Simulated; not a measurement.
# Si2LaPt2, a composed functional: a self-consistent calculation at fixed positions

Program: an electronic-structure code (development build), plane waves with its own PAW datasets. The cell is a known structure type with other elements put in, then strained and with its atoms displaced. It was generated, and needn't be a real material.

## Input

Lengths are in Å, energies in eV and positions fractional. Keys for the starting density, mixing and convergence are left out.

```yaml
crystal:
  lattice:
    - [-0.062889, 4.13532, -0.067258]
    - [4.280102, -0.062889, 0.097952]
    - [1.995703, 2.11374, -4.85259]
  atoms:
    - { symbol: Si, position: [0.37344, 0.343902, 0.289921] }
    - { symbol: Si, position: [0.636728, 0.675512, 0.73419] }
    - { symbol: La, position: [0.008715, 0.073533, 0.96615] }
    - { symbol: Pt, position: [0.713321, 0.258222, 0.505654] }
    - { symbol: Pt, position: [0.264646, 0.745525, 0.468725] }
kpoints:
  mp_grid: { grid: [5, 5, 4], shift: [0.0, 0.0, 0.0] }
magnetization:
  spin_polarized: false
scf:
  occupations: { method: cold, width: 0.0627 }
  lower_state_search: "off"
hamiltonian:
  pseudopotentials: { kind: paw }
  xc: { exchange: { rpw86: 0.55, rpbe: 0.45 }, correlation: pbe }
basis:
  ecutwfc: 420
```

## Result

- Free energy: -32720.5304 eV per cell, -6544.1061 eV per atom (its zero depends on the PAW datasets)
- Energy extrapolated to zero smearing: -32720.5304 eV per cell
- Valence electrons: 55
- k-points at the start of the run: 51
- Spin: not polarised

Electrons near each atom are the smooth valence density's integral over a sphere (radii in Å: Si 1.40, La 1.40, Pt 1.40). The spheres may overlap, only waves up to 11 Å⁻¹ are summed, and the values aren't ionic charges.

| Atom | Electrons |
|---|---|
| Si 1 | 4.38 |
| Si 2 | 3.85 |
| La 3 | 8.33 |
| Pt 4 | 17.51 |
| Pt 5 | 17.44 |

Long-wave Fourier components of the smooth valence density, as its integral over the cell times exp(-iG·r), in electrons:

| h k l | d, Å | Re | Im |
|---|---|---|---|
| 0 0 1 | 4.862 | -22.8 | -0.76 |
| 0 1 0 | 3.981 | 2.30 | -2.56 |
| 0 1 1 | 3.850 | 6.82 | -0.77 |
| 1 0 1 | 3.847 | 4.59 | 1.34 |
| 1 0 0 | 3.761 | -1.04 | -0.53 |
| 1 -1 0 | 3.015 | -15.5 | -0.10 |
| 1 1 1 | 2.929 | -15.5 | -4.50 |
| 0 1 -1 | 2.641 | 2.33 | -1.80 |
| 1 -1 1 | 2.628 | 20.6 | 4.85 |
| 1 0 2 | 2.590 | 5.18 | 1.16 |
| 0 1 2 | 2.528 | -1.10 | -1.04 |
| 1 1 0 | 2.519 | 19.9 | -0.21 |
| 1 0 -1 | 2.513 | 8.52 | -0.75 |
| 1 -1 -1 | 2.502 | 19.6 | 0.54 |

This state isn't known to be the ground state.
